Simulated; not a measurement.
# Pb2W4Pr4, RPBE: a self-consistent calculation at fixed positions

Program: an electronic-structure code (development build), plane waves with its own PAW datasets. The cell is a known structure type with other elements put in, at an estimated volume. It was generated, and needn't be a real material.

## Input

Lengths are in Å, energies in eV and positions fractional. Keys for the starting density, mixing and convergence are left out.

```yaml
crystal:
  lattice:
    - [8.055116, 0.0, 0.0]
    - [0.0, 8.055116, 0.0]
    - [0.0, 0.0, 3.922696]
  atoms:
    - { symbol: Pb, position: [0.0, 0.0, 0.0] }
    - { symbol: Pb, position: [0.5, 0.5, 0.0] }
    - { symbol: W, position: [0.377, 0.877, 0.0] }
    - { symbol: W, position: [0.123, 0.377, 0.0] }
    - { symbol: W, position: [0.623, 0.123, 0.0] }
    - { symbol: W, position: [0.877, 0.623, 0.0] }
    - { symbol: Pr, position: [0.1763, 0.6763, 0.5] }
    - { symbol: Pr, position: [0.3237, 0.1763, 0.5] }
    - { symbol: Pr, position: [0.8237, 0.3237, 0.5] }
    - { symbol: Pr, position: [0.6763, 0.8237, 0.5] }
kpoints:
  mp_grid: { grid: [3, 3, 5], shift: [0.5, 0.5, 0.5] }
magnetization:
  spin_polarized: false
scf:
  occupations: { method: gaussian, width: 0.0121 }
  lower_state_search: "off"
hamiltonian:
  pseudopotentials: { kind: paw }
  xc: rpbe
basis:
  ecutwfc: 420
```

## Result

- Free energy: -93204.4420 eV per cell, -9320.4442 eV per atom (its zero depends on the PAW datasets)
- Energy extrapolated to zero smearing: -93204.4403 eV per cell
- Valence electrons: 136
- k-points at the start of the run: 9
- Spin: not polarised

Electrons near each atom are the smooth valence density's integral over a sphere (radii in Å: Pb 1.40, W 1.40, Pr 1.40). The spheres may overlap, only waves up to 11 Å⁻¹ are summed, and the values aren't ionic charges.

| Atom | Electrons |
|---|---|
| Pb 1 | 12.05 |
| Pb 2 | 12.05 |
| W 3 | 12.28 |
| W 4 | 12.28 |
| W 5 | 12.28 |
| W 6 | 12.28 |
| Pr 7 | 10.54 |
| Pr 8 | 10.54 |
| Pr 9 | 10.54 |
| Pr 10 | 10.54 |

Long-wave Fourier components of the smooth valence density, as its integral over the cell times exp(-iG·r), in electrons:

| h k l | d, Å | Re | Im |
|---|---|---|---|
| 1 1 0 | 5.696 | -8.76 | 0.00 |
| 1 -1 0 | 5.696 | -8.76 | 0.00 |
| 0 2 0 | 4.028 | 1.33 | 0.00 |
| 2 0 0 | 4.028 | 1.33 | 0.00 |
| 0 0 1 | 3.923 | 25.9 | 0.00 |
| 1 2 0 | 3.602 | 4.44 | 0.00 |
| 1 -2 0 | 3.602 | -4.44 | 0.00 |
| 2 1 0 | 3.602 | -4.44 | 0.00 |
| 2 -1 0 | 3.602 | 4.44 | 0.00 |
| 1 1 1 | 3.231 | 4.82 | 0.00 |
| 1 1 -1 | 3.231 | 4.82 | 0.00 |
| 1 -1 1 | 3.231 | 4.82 | 0.00 |
| 1 -1 -1 | 3.231 | 4.82 | 0.00 |
| 2 2 0 | 2.848 | 21.8 | 0.00 |

This state isn't known to be the ground state.
